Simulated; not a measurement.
# CoSc3C4, a composed functional +U: a self-consistent calculation at fixed positions

Program: an electronic-structure code (development build), plane waves with its own PAW datasets. The cell matches entry 2300491 of the Crystallography Open Database, at 1.035 times its volume per atom.

## Input

Lengths are in Å, energies in eV and positions fractional. Keys for the starting density, mixing and convergence are left out.

```yaml
crystal:
  lattice:
    - [-1.71647476, 2.212098, 6.06632727]
    - [1.71647476, -2.212098, 6.06632727]
    - [1.71647476, 2.212098, -6.06632727]
  atoms:
    - { symbol: Co, position: [0.0, 0.5, 0.5] }
    - { symbol: Sc, position: [0.5, 0.0, 0.5] }
    - { symbol: Sc, position: [0.81199, 0.81199, 0.0] }
    - { symbol: Sc, position: [0.18801, 0.18801, 0.0] }
    - { symbol: C, position: [0.45864, 0.62484, 0.8338] }
    - { symbol: C, position: [0.79104, 0.62484, 0.1662] }
    - { symbol: C, position: [0.54136, 0.37516, 0.1662] }
    - { symbol: C, position: [0.20896, 0.37516, 0.8338] }
kpoints:
  mp_grid: { grid: [4, 5, 7], shift: [0.0, 0.5, 0.0] }
magnetization:
  spin_polarized: false
scf:
  occupations: { method: cold, width: 0.1247 }
  lower_state_search: "off"
hamiltonian:
  pseudopotentials: { kind: paw }
  xc: { exchange: r2scan, correlation: pbe }
  hubbard:
    projectors: all-electron-ortho-atomic
    sites: [{ species: Co, l: d, u_eff: 6.2 }]
basis:
  ecutwfc: 500
```

## Result

- Free energy: -12559.7970 eV per cell, -1569.9746 eV per atom (its zero depends on the PAW datasets)
- Energy extrapolated to zero smearing: -12559.7971 eV per cell
- Valence electrons: 66
- k-points at the start of the run: 71
- Spin: not polarised

Electrons near each atom are the smooth valence density's integral over a sphere (radii in Å: Co 1.39, Sc 1.40, C 1.06). The spheres may overlap, only waves up to 11 Å⁻¹ are summed, and the values aren't ionic charges.

| Atom | Electrons |
|---|---|
| Co 1 | 17.13 |
| Sc 2 | 9.82 |
| Sc 3 | 9.74 |
| Sc 4 | 9.74 |
| C 5 | 4.10 |
| C 6 | 4.10 |
| C 7 | 4.10 |
| C 8 | 4.10 |

Eigenvalues of the Hubbard occupation matrices (for one spin):

- Co 1 3d: 0.27 0.87 0.89 0.91 0.97

Long-wave Fourier components of the smooth valence density, as its integral over the cell times exp(-iG·r), in electrons:

| h k l | d, Å | Re | Im |
|---|---|---|---|
| 1 1 -1 | 6.066 | 11.8 | 0.00 |
| 0 1 -1 | 4.157 | 8.29 | 0.00 |
| 1 0 0 | 4.157 | 8.29 | 0.00 |
| 0 1 0 | 3.303 | -8.61 | 0.00 |
| 1 0 -1 | 3.303 | -8.61 | 0.00 |
| 2 2 -2 | 3.033 | 9.75 | 0.00 |
| 1 2 -2 | 2.985 | -1.94 | 0.00 |
| 2 1 -1 | 2.985 | -1.94 | 0.00 |
| 0 0 1 | 2.712 | -1.91 | 0.00 |
| 1 -1 0 | 2.712 | -1.91 | 0.00 |
| 1 2 -1 | 2.617 | -10.5 | 0.00 |
| 2 1 -2 | 2.617 | -10.5 | 0.00 |
| 0 2 -1 | 2.476 | -24.1 | 0.00 |
| 1 1 0 | 2.476 | -24.1 | 0.00 |

This state isn't known to be the ground state.
